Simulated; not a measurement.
# Se4Re4, r2SCAN: a self-consistent calculation at fixed positions

Program: an electronic-structure code (development build), plane waves with its own PAW datasets. The cell is a known structure type with other elements put in, at an estimated volume. It was generated, and needn't be a real material.

## Input

Lengths are in Å, energies in eV and positions fractional. Keys for the starting density, mixing and convergence are left out.

```yaml
crystal:
  lattice:
    - [10.79075356, 0.0, 0.0]
    - [0.0, 3.75375381, 0.0]
    - [0.0, 0.0, 4.42605161]
  atoms:
    - { symbol: Se, position: [0.8495, 0.25, 0.5023] }
    - { symbol: Se, position: [0.6505, 0.75, 0.0023] }
    - { symbol: Se, position: [0.3495, 0.25, 0.9977] }
    - { symbol: Se, position: [0.1505, 0.75, 0.4977] }
    - { symbol: Re, position: [0.1221, 0.25, 0.1277], spin: 2.0 }
    - { symbol: Re, position: [0.3779, 0.75, 0.6277], spin: 2.0 }
    - { symbol: Re, position: [0.6221, 0.25, 0.3723], spin: 2.0 }
    - { symbol: Re, position: [0.8779, 0.75, 0.8723], spin: 2.0 }
kpoints:
  mp_grid: { grid: [2, 5, 4], shift: [0.5, 0.5, 0.0] }
magnetization:
  spin_polarized: true
scf:
  occupations: { method: fermi_dirac, width: 0.0123 }
hamiltonian:
  pseudopotentials: { kind: paw }
  xc: r2scan
basis:
  ecutwfc: 500
```

## Result

- Free energy: -65425.7158 eV per cell, -8178.2145 eV per atom (its zero depends on the PAW datasets)
- Energy extrapolated to zero smearing: -65425.7143 eV per cell
- Valence electrons: 124
- k-points at the start of the run: 9
- Spin: collinear
- Total spin moment of the cell: about 4.8 μB

Electrons near each atom are the smooth valence density's integral over a sphere (radii in Å: Se 1.40, Re 1.40). The spheres may overlap, only waves up to 11 Å⁻¹ are summed, and the values aren't ionic charges. The spin moments are the program's own, from other spheres that don't overlap.

| Atom | Electrons | Spin moment, μB |
|---|---|---|
| Se 1 | 15.20 | -0.05 |
| Se 2 | 15.20 | -0.05 |
| Se 3 | 15.20 | -0.05 |
| Se 4 | 15.20 | -0.05 |
| Re 5 | 13.37 | 0.99 |
| Re 6 | 13.37 | 0.99 |
| Re 7 | 13.37 | 0.99 |
| Re 8 | 13.37 | 0.99 |

Long-wave Fourier components of the smooth valence density, as its integral over the cell times exp(-iG·r), in electrons:

| h k l | d, Å | Re | Im |
|---|---|---|---|
| 2 0 0 | 5.395 | -15.8 | 0.00 |
| 1 0 1 | 4.095 | -8.65 | 0.00 |
| 1 0 -1 | 4.095 | -8.65 | 0.00 |
| 2 0 1 | 3.422 | -27.7 | 0.00 |
| 2 0 -1 | 3.422 | 27.7 | 0.00 |
| 2 1 0 | 3.081 | 8.12 | 0.00 |
| 2 -1 0 | 3.081 | -8.12 | 0.00 |
| 0 1 1 | 2.863 | -21.9 | 0.00 |
| 0 1 -1 | 2.863 | 21.9 | 0.00 |
| 3 0 1 | 2.791 | 25.5 | 0.00 |
| 3 0 -1 | 2.791 | 25.5 | 0.00 |
| 1 1 1 | 2.767 | -47.7 | 0.00 |
| 1 1 -1 | 2.767 | -47.7 | 0.00 |
| 1 -1 1 | 2.767 | 47.7 | 0.00 |

This state isn't known to be the ground state.
